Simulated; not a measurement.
# Tl3Y, PBE: a self-consistent calculation at fixed positions

Program: an electronic-structure code (development build), plane waves with its own PAW datasets. The cell matches entry 1527196 of the Crystallography Open Database, at 1.037 times its volume per atom.

## Input

Lengths are in Å, energies in eV and positions fractional. Keys for the starting density, mixing and convergence are left out.

```yaml
crystal:
  lattice:
    - [4.736672, 0.0, 0.0]
    - [0.0, 4.736672, 0.0]
    - [0.0, 0.0, 4.736672]
  atoms:
    - { symbol: Tl, position: [0.0, 0.5, 0.5] }
    - { symbol: Tl, position: [0.5, 0.0, 0.5] }
    - { symbol: Tl, position: [0.5, 0.5, 0.0] }
    - { symbol: "Y", position: [0.0, 0.0, 0.0] }
kpoints:
  mp_grid: { grid: [4, 4, 4], shift: [0.0, 0.0, 0.0] }
magnetization:
  spin_polarized: false
scf:
  occupations: { method: fermi_dirac }
  lower_state_search: "off"
hamiltonian:
  pseudopotentials: { kind: paw }
  xc: pbe
basis:
  ecutwfc: 420
```

## Result

- Free energy: -38182.2015 eV per cell, -9545.5504 eV per atom (its zero depends on the PAW datasets)
- Energy extrapolated to zero smearing: -38182.1724 eV per cell
- Valence electrons: 50
- k-points at the start of the run: 10
- Spin: not polarised

Electrons near each atom are the smooth valence density's integral over a sphere (radii in Å: Tl 1.40, Y 1.40). The spheres may overlap, only waves up to 11 Å⁻¹ are summed, and the values aren't ionic charges.

| Atom | Electrons |
|---|---|
| Tl 1 | 11.34 |
| Tl 2 | 11.34 |
| Tl 3 | 11.34 |
| Y 4 | 8.81 |

Long-wave Fourier components of the smooth valence density, as its integral over the cell times exp(-iG·r), in electrons:

| h k l | d, Å | Re | Im |
|---|---|---|---|
| 0 0 1 | 4.737 | -2.09 | 0.00 |
| 0 1 0 | 4.737 | -2.09 | 0.00 |
| 1 0 0 | 4.737 | -2.09 | 0.00 |
| 0 1 1 | 3.349 | -1.94 | 0.00 |
| 0 1 -1 | 3.349 | -1.94 | 0.00 |
| 1 0 1 | 3.349 | -1.94 | 0.00 |
| 1 0 -1 | 3.349 | -1.94 | 0.00 |
| 1 1 0 | 3.349 | -1.94 | 0.00 |
| 1 -1 0 | 3.349 | -1.94 | 0.00 |
| 1 1 1 | 2.735 | 23.2 | 0.00 |
| 1 1 -1 | 2.735 | 23.2 | 0.00 |
| 1 -1 1 | 2.735 | 23.2 | 0.00 |
| 1 -1 -1 | 2.735 | 23.2 | 0.00 |
| 0 0 2 | 2.368 | 19.0 | 0.00 |

This state isn't known to be the ground state.
